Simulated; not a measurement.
# MnLa, r2SCAN with spin-orbit coupling: a self-consistent calculation at fixed positions

Program: an electronic-structure code (development build), plane waves with its own PAW datasets. The cell is a known structure type with other elements put in, at an estimated volume. It was generated, and needn't be a real material.

## Input

Lengths are in Å, energies in eV and positions fractional. Keys for the starting density, mixing and convergence are left out.

```yaml
crystal:
  lattice:
    - [0.0, 2.943049, 2.943049]
    - [2.943049, 0.0, 2.943049]
    - [2.943049, 2.943049, 0.0]
  atoms:
    - { symbol: Mn, position: [0.0, 0.0, 0.0] }
    - { symbol: La, position: [0.5, 0.5, 0.5] }
kpoints:
  mp_grid: { grid: [5, 5, 5], shift: [0.0, 0.0, 0.0] }
magnetization:
  noncollinear: true
  spin_orbit: true
scf:
  occupations: { method: fermi_dirac }
hamiltonian:
  pseudopotentials: { kind: paw_fr }
  xc: r2scan
basis:
  ecutwfc: 500
```

## Result

- Free energy: -10150.4327 eV per cell, -5075.2164 eV per atom (its zero depends on the PAW datasets)
- Energy extrapolated to zero smearing: -10150.3122 eV per cell
- Valence electrons: 26
- k-points at the start of the run: 10
- Spin: spinor wavefunctions, with every site's spin moment under 0.01 μB

Electrons near each atom are the smooth valence density's integral over a sphere (radii in Å: Mn 1.40, La 1.40). The spheres may overlap, only waves up to 11 Å⁻¹ are summed, and the values aren't ionic charges.

| Atom | Electrons |
|---|---|
| Mn 1 | 14.36 |
| La 2 | 8.35 |

Long-wave Fourier components of the smooth valence density, as its integral over the cell times exp(-iG·r), in electrons:

| h k l | d, Å | Re | Im |
|---|---|---|---|
| 1 1 1 | 3.398 | 6.34 | 0.00 |
| 0 0 1 | 3.398 | 6.34 | 0.00 |
| 0 1 0 | 3.398 | 6.34 | 0.00 |
| 1 0 0 | 3.398 | 6.34 | 0.00 |
| 0 1 1 | 2.943 | 14.1 | 0.00 |
| 1 0 1 | 2.943 | 14.1 | 0.00 |
| 1 1 0 | 2.943 | 14.1 | 0.00 |
| 0 1 -1 | 2.081 | 9.46 | 0.00 |
| 1 0 -1 | 2.081 | 9.46 | 0.00 |
| 1 1 2 | 2.081 | 9.46 | 0.00 |
| 1 2 1 | 2.081 | 9.46 | 0.00 |
| 1 -1 0 | 2.081 | 9.46 | 0.00 |
| 2 1 1 | 2.081 | 9.46 | 0.00 |
| 1 2 2 | 1.775 | 5.84 | 0.00 |

A later search on this cell and these settings reached a lower state, so the state above isn't the ground state.
